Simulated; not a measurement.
# C2Tb, r2SCAN: a self-consistent calculation at fixed positions

Program: an electronic-structure code (development build), plane waves with its own PAW datasets. The cell matches entry 1528324 of the Crystallography Open Database, at 1.014 times its volume per atom.

## Input

Lengths are in Å, energies in eV and positions fractional. Keys for the starting density, mixing and convergence are left out.

```yaml
crystal:
  lattice:
    - [0.0, 3.695142, 0.0]
    - [3.695142, 0.0, 0.0]
    - [1.847571, 1.847571, -3.117462]
  atoms:
    - { symbol: C, position: [0.396, 0.396, 0.208] }
    - { symbol: C, position: [0.604, 0.604, 0.792] }
    - { symbol: Tb, position: [0.0, 0.0, 0.0] }
kpoints:
  mp_grid: { grid: [6, 6, 6], shift: [0.0, 0.0, 0.0] }
magnetization:
  spin_polarized: false
scf:
  occupations: { method: methfessel_paxton, width: 0.0438 }
hamiltonian:
  pseudopotentials: { kind: paw }
  xc: r2scan
basis:
  ecutwfc: 500
```

## Result

- Free energy: -10455.6360 eV per cell, -3485.2120 eV per atom (its zero depends on the PAW datasets)
- Energy extrapolated to zero smearing: -10455.6359 eV per cell
- Valence electrons: 27
- k-points at the start of the run: 112 (the crystal's symmetry wasn't imposed)
- Spin: not polarised

Electrons near each atom are the smooth valence density's integral over a sphere (radii in Å: C 1.06, Tb 1.40). The spheres may overlap, only waves up to 11 Å⁻¹ are summed, and the values aren't ionic charges.

| Atom | Electrons |
|---|---|
| C 1 | 4.25 |
| C 2 | 4.25 |
| Tb 3 | 16.82 |

Long-wave Fourier components of the smooth valence density, as its integral over the cell times exp(-iG·r), in electrons:

| h k l | d, Å | Re | Im |
|---|---|---|---|
| 0 1 0 | 3.179 | 8.11 | 0.00 |
| 0 1 1 | 3.179 | 8.11 | 0.00 |
| 1 0 0 | 3.179 | 8.11 | 0.00 |
| 1 0 1 | 3.179 | 8.11 | 0.00 |
| 0 0 1 | 3.118 | 13.0 | 0.00 |
| 1 1 1 | 2.613 | 14.5 | 0.00 |
| 1 -1 0 | 2.613 | 14.5 | 0.00 |
| 1 1 0 | 2.002 | 8.31 | 0.00 |
| 1 1 2 | 2.002 | 8.30 | 0.00 |
| 1 -1 1 | 2.002 | 8.30 | 0.00 |
| 1 -1 -1 | 2.002 | 8.31 | 0.00 |
| 0 2 1 | 1.848 | 8.87 | 0.00 |
| 2 0 1 | 1.848 | 8.87 | 0.00 |
| 0 1 2 | 1.811 | 7.23 | 0.00 |

This state isn't known to be the ground state.
